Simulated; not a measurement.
# Ga12Bi4, a composed functional: a self-consistent calculation at fixed positions

Program: an electronic-structure code (development build), plane waves with its own PAW datasets. The cell is a slab in vacuum. It was generated, and needn't be a real material.

## Input

Lengths are in Å, energies in eV and positions fractional. Keys for the starting density, mixing and convergence are left out.

```yaml
crystal:
  lattice:
    - [4.583607, 0.0, 0.0]
    - [0.036483, -6.461416, 0.0]
    - [0.0, 0.0, 28.31844354]
  atoms:
    - { symbol: Ga, position: [0.533805, 0.136118, 0.35696523] }
    - { symbol: Ga, position: [0.556169, 0.61967, 0.45192031] }
    - { symbol: Ga, position: [0.535555, 0.154346, 0.57888752] }
    - { symbol: Ga, position: [0.511316, 0.633864, 0.69984226] }
    - { symbol: Ga, position: [0.508605, 0.645221, 0.34800561] }
    - { symbol: Ga, position: [0.533728, 0.163011, 0.46284605] }
    - { symbol: Ga, position: [0.523331, 0.616878, 0.58362643] }
    - { symbol: Ga, position: [0.504135, 0.125662, 0.68305318] }
    - { symbol: Ga, position: [0.94214, 0.379699, 0.30574894] }
    - { symbol: Ga, position: [0.996925, 0.838109, 0.40773011] }
    - { symbol: Ga, position: [0.046899, 0.409779, 0.5267668] }
    - { symbol: Ga, position: [0.938198, 0.875079, 0.63691069] }
    - { symbol: Bi, position: [0.986009, 0.881516, 0.30015774] }
    - { symbol: Bi, position: [0.017824, 0.408398, 0.42411179] }
    - { symbol: Bi, position: [0.00047, 0.862106, 0.52786516] }
    - { symbol: Bi, position: [0.030054, 0.3576, 0.63055194] }
kpoints:
  mp_grid: { grid: [4, 3, 1], shift: [0.0, 0.5, 0.0] }
magnetization:
  spin_polarized: false
scf:
  occupations: { method: fermi_dirac }
  lower_state_search: "off"
hamiltonian:
  pseudopotentials: { kind: paw }
  xc: { exchange: { rpw86: 0.74, pbe: 0.26 }, correlation: pbe }
efield:
  axis: 3
  dipole_correction: true
  amplitude: 0.167
basis:
  ecutwfc: 420
```

## Result

- Free energy: -95502.0134 eV per cell, -5968.8758 eV per atom (its zero depends on the PAW datasets)
- Energy extrapolated to zero smearing: -95501.8739 eV per cell
- Valence electrons: 216
- k-points at the start of the run: 7
- Spin: not polarised

Electrons near each atom are the smooth valence density's integral over a sphere (radii in Å: Ga 1.40, Bi 1.40). The spheres may overlap, only waves up to 11 Å⁻¹ are summed, and the values aren't ionic charges.

| Atom | Electrons |
|---|---|
| Ga 1 | 11.70 |
| Ga 2 | 11.92 |
| Ga 3 | 11.80 |
| Ga 4 | 11.56 |
| Ga 5 | 11.77 |
| Ga 6 | 11.74 |
| Ga 7 | 11.77 |
| Ga 8 | 11.69 |
| Ga 9 | 11.64 |
| Ga 10 | 11.83 |
| Ga 11 | 11.83 |
| Ga 12 | 11.75 |
| Bi 13 | 12.79 |
| Bi 14 | 12.93 |
| Bi 15 | 12.77 |
| Bi 16 | 12.86 |

Long-wave Fourier components of the smooth valence density, as its integral over the cell times exp(-iG·r), in electrons:

| h k l | d, Å | Re | Im |
|---|---|---|---|
| 0 0 1 | 28.318 | -151 | -5.60 |
| 0 0 2 | 14.159 | 24.0 | 2.69 |
| 0 0 3 | 9.440 | 47.4 | 3.92 |
| 0 0 4 | 7.080 | -28.8 | -3.65 |
| 0 1 0 | 6.461 | -8.52 | 2.45 |
| 0 1 1 | 6.300 | 12.2 | 1.34 |
| 0 1 -1 | 6.300 | 4.35 | -0.27 |
| 0 1 2 | 5.878 | -13.9 | -8.24 |
| 0 1 -2 | 5.878 | -1.51 | -0.69 |
| 0 0 5 | 5.664 | -13.0 | -4.15 |
| 0 1 3 | 5.332 | 11.5 | 8.12 |
| 0 1 -3 | 5.332 | 1.61 | -2.34 |
| 0 1 4 | 4.772 | -3.78 | -1.13 |
| 0 1 -4 | 4.772 | -3.83 | 3.18 |

This state isn't known to be the ground state.
